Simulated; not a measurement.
# HB2Os2, r2SCAN: a self-consistent calculation at fixed positions

Program: an electronic-structure code (development build), plane waves with its own PAW datasets. The cell is a known structure type with other elements put in, then strained and with its atoms displaced. It was generated, and needn't be a real material.

## Input

Lengths are in Å, energies in eV and positions fractional. Keys for the starting density, mixing and convergence are left out.

```yaml
crystal:
  lattice:
    - [0.005549, 3.505562, 0.045485]
    - [3.401057, 0.005549, 0.107202]
    - [1.578254, 1.702498, -3.860285]
  atoms:
    - { symbol: H, position: [0.003971, 0.004785, 0.994195] }
    - { symbol: B, position: [0.37905, 0.382471, 0.24215] }
    - { symbol: B, position: [0.614339, 0.637338, 0.751754] }
    - { symbol: Os, position: [0.761102, 0.253358, 0.495776], spin: 2.0 }
    - { symbol: Os, position: [0.256046, 0.756492, 0.505721], spin: 2.0 }
kpoints:
  mp_grid: { grid: [6, 6, 5], shift: [0.5, 0.5, 0.0] }
magnetization:
  spin_polarized: true
scf:
  occupations: { method: fermi_dirac }
hamiltonian:
  pseudopotentials: { kind: paw }
  xc: r2scan
basis:
  ecutwfc: 500
```

## Result

- Free energy: -23117.6196 eV per cell, -4623.5239 eV per atom (its zero depends on the PAW datasets)
- Energy extrapolated to zero smearing: -23117.5822 eV per cell
- Valence electrons: 39
- k-points at the start of the run: 90
- Spin: collinear, with every site's spin moment under 0.01 μB

Electrons near each atom are the smooth valence density's integral over a sphere (radii in Å: H 0.66, B 1.15, Os 1.40). The spheres may overlap, only waves up to 11 Å⁻¹ are summed, and the values aren't ionic charges.

| Atom | Electrons |
|---|---|
| H 1 | 0.47 |
| B 2 | 3.86 |
| B 3 | 3.96 |
| Os 4 | 16.14 |
| Os 5 | 16.16 |

Long-wave Fourier components of the smooth valence density, as its integral over the cell times exp(-iG·r), in electrons:

| h k l | d, Å | Re | Im |
|---|---|---|---|
| 0 0 1 | 3.930 | -21.8 | 0.14 |
| 1 0 0 | 3.233 | -1.44 | -0.08 |
| 0 1 0 | 3.192 | -1.36 | 0.12 |
| 1 0 1 | 3.170 | -1.24 | -0.10 |
| 0 1 1 | 3.048 | -2.32 | 0.12 |
| 1 1 1 | 2.441 | -11.7 | 1.24 |
| 1 -1 0 | 2.436 | -11.8 | 0.52 |
| 0 1 -1 | 2.141 | 1.76 | -0.12 |
| 1 1 0 | 2.136 | 11.9 | -1.02 |
| 1 0 -1 | 2.125 | 0.93 | 0.02 |
| 1 -1 1 | 2.096 | 11.4 | -0.30 |
| 1 0 2 | 2.072 | 0.94 | 0.12 |
| 1 -1 -1 | 2.046 | 11.0 | -0.22 |
| 1 1 2 | 2.017 | 10.6 | -0.96 |

This state isn't known to be the ground state.
